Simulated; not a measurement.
# Au2Se6Na2, PBE: a self-consistent calculation at fixed positions

Program: an electronic-structure code (development build), plane waves with its own PAW datasets. The cell is a known structure type with other elements put in, then strained and with its atoms displaced. It was generated, and needn't be a real material.

## Input

Lengths are in Å, energies in eV and positions fractional. Keys for the starting density, mixing and convergence are left out.

```yaml
crystal:
  lattice:
    - [6.17269, 0.031636, -0.060034]
    - [3.052701, -6.545887, -0.189152]
    - [2.814567, -0.149452, -6.786738]
  atoms:
    - { symbol: Au, position: [0.584236, 0.842134, 0.752449] }
    - { symbol: Au, position: [0.428654, 0.15518, 0.251024] }
    - { symbol: Se, position: [0.189466, 0.614543, 0.749491] }
    - { symbol: Se, position: [0.811676, 0.383473, 0.238705] }
    - { symbol: Se, position: [0.788643, 0.822483, 0.953018] }
    - { symbol: Se, position: [0.36948, 0.8291, 0.558213] }
    - { symbol: Se, position: [0.197414, 0.1675, 0.051728] }
    - { symbol: Se, position: [0.632397, 0.182272, 0.434895] }
    - { symbol: Na, position: [0.151776, 0.701676, 0.254988] }
    - { symbol: Na, position: [0.856108, 0.286491, 0.758449] }
kpoints:
  mp_grid: { grid: [4, 3, 3], shift: [0.0, 0.5, 0.0] }
magnetization:
  spin_polarized: false
scf:
  occupations: { method: cold, width: 0.1807 }
  lower_state_search: "off"
hamiltonian:
  pseudopotentials: { kind: paw }
  xc: pbe
basis:
  ecutwfc: 420
```

## Result

- Free energy: -62087.0552 eV per cell, -6208.7055 eV per atom (its zero depends on the PAW datasets)
- Energy extrapolated to zero smearing: -62087.0552 eV per cell
- Valence electrons: 152
- k-points at the start of the run: 19
- Spin: not polarised

Electrons near each atom are the smooth valence density's integral over a sphere (radii in Å: Au 1.40, Se 1.40, Na 1.40). The spheres may overlap, only waves up to 11 Å⁻¹ are summed, and the values aren't ionic charges.

| Atom | Electrons |
|---|---|
| Au 1 | 18.11 |
| Au 2 | 18.06 |
| Se 3 | 15.16 |
| Se 4 | 15.31 |
| Se 5 | 15.29 |
| Se 6 | 15.30 |
| Se 7 | 15.20 |
| Se 8 | 15.46 |
| Na 9 | 8.07 |
| Na 10 | 8.07 |

Long-wave Fourier components of the smooth valence density, as its integral over the cell times exp(-iG·r), in electrons:

| h k l | d, Å | Re | Im |
|---|---|---|---|
| 0 0 1 | 6.753 | 2.13 | -0.96 |
| 0 1 0 | 6.556 | 19.5 | -0.17 |
| 1 0 0 | 5.264 | -19.7 | 1.32 |
| 1 1 0 | 5.157 | -19.2 | -0.85 |
| 1 1 1 | 5.133 | -22.4 | -3.54 |
| 1 0 1 | 5.088 | 22.9 | 2.84 |
| 0 1 1 | 4.822 | -45.3 | -0.46 |
| 0 1 -1 | 4.594 | 45.0 | -0.21 |
| 1 0 -1 | 3.595 | 23.7 | 1.30 |
| 1 -1 0 | 3.511 | -36.0 | 0.74 |
| 1 1 -1 | 3.511 | -28.0 | -1.09 |
| 1 1 2 | 3.489 | -27.1 | -2.46 |
| 1 2 1 | 3.454 | 1.95 | -0.96 |
| 1 0 2 | 3.429 | -23.9 | -2.02 |

This state isn't known to be the ground state.
